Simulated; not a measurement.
# SbRhCu, ωPBEh: a self-consistent calculation at fixed positions

Program: an electronic-structure code (development build), plane waves with its own PAW datasets. The cell is a known structure type with other elements put in, then strained and with its atoms displaced. It was generated, and needn't be a real material.

## Input

Lengths are in Å, energies in eV and positions fractional. Keys for the starting density, mixing and convergence are left out.

```yaml
crystal:
  lattice:
    - [0.021229, 2.847008, 2.849671]
    - [3.059959, -0.173462, 3.044362]
    - [2.993981, 2.975721, -0.107484]
  atoms:
    - { symbol: Sb, position: [0.962811, 0.985628, 0.016809] }
    - { symbol: Rh, position: [0.251544, 0.2556, 0.241209], spin: 1.0 }
    - { symbol: Cu, position: [0.474162, 0.488578, 0.543774], spin: 1.0 }
kpoints:
  mp_grid: { grid: [3, 3, 3], shift: [0, 0, 0] }
magnetization:
  spin_polarized: true
scf:
  occupations: { method: fermi_dirac }
hamiltonian:
  pseudopotentials: { kind: paw }
  xc: wpbeh
basis:
  ecutwfc: 420
```

## Result

The hybrid ran on the mesh above. Its free energy and density were then corrected to a 5×5×5 mesh, by adding the change that a PBE run showed between the two meshes.

- Free energy: -19512.9122 eV per cell, -6504.3041 eV per atom (its zero depends on the PAW datasets)
- Valence electrons: 51
- k-points at the start of the run: 14
- Spin: collinear, with every site's spin moment under 0.01 μB

Electrons near each atom are the smooth valence density's integral over a sphere (radii in Å: Sb 1.40, Rh 1.40, Cu 1.40). The spheres may overlap, only waves up to 11 Å⁻¹ are summed, and the values aren't ionic charges.

| Atom | Electrons |
|---|---|
| Sb 1 | 13.26 |
| Rh 2 | 16.65 |
| Cu 3 | 18.61 |

Long-wave Fourier components of the smooth valence density, as its integral over the cell times exp(-iG·r), in electrons:

| h k l | d, Å | Re | Im |
|---|---|---|---|
| 0 1 0 | 3.636 | -6.00 | -12.6 |
| 0 0 1 | 3.532 | -4.38 | -8.91 |
| 1 1 1 | 3.365 | -6.02 | 14.5 |
| 1 0 0 | 3.334 | -5.92 | -11.9 |
| 0 1 1 | 3.015 | 12.4 | -3.35 |
| 1 1 0 | 2.989 | 11.8 | 6.69 |
| 1 0 1 | 2.986 | 12.5 | -1.00 |
| 0 1 -1 | 2.227 | 25.9 | 4.81 |
| 1 2 1 | 2.153 | 25.6 | 2.15 |
| 1 -1 0 | 2.135 | 25.5 | 2.15 |
| 1 1 2 | 2.108 | 24.7 | -2.52 |
| 1 0 -1 | 2.094 | 23.7 | 6.60 |
| 2 1 1 | 2.014 | 23.5 | 3.97 |
| 1 2 0 | 1.872 | -4.89 | 4.85 |

This state isn't known to be the ground state.
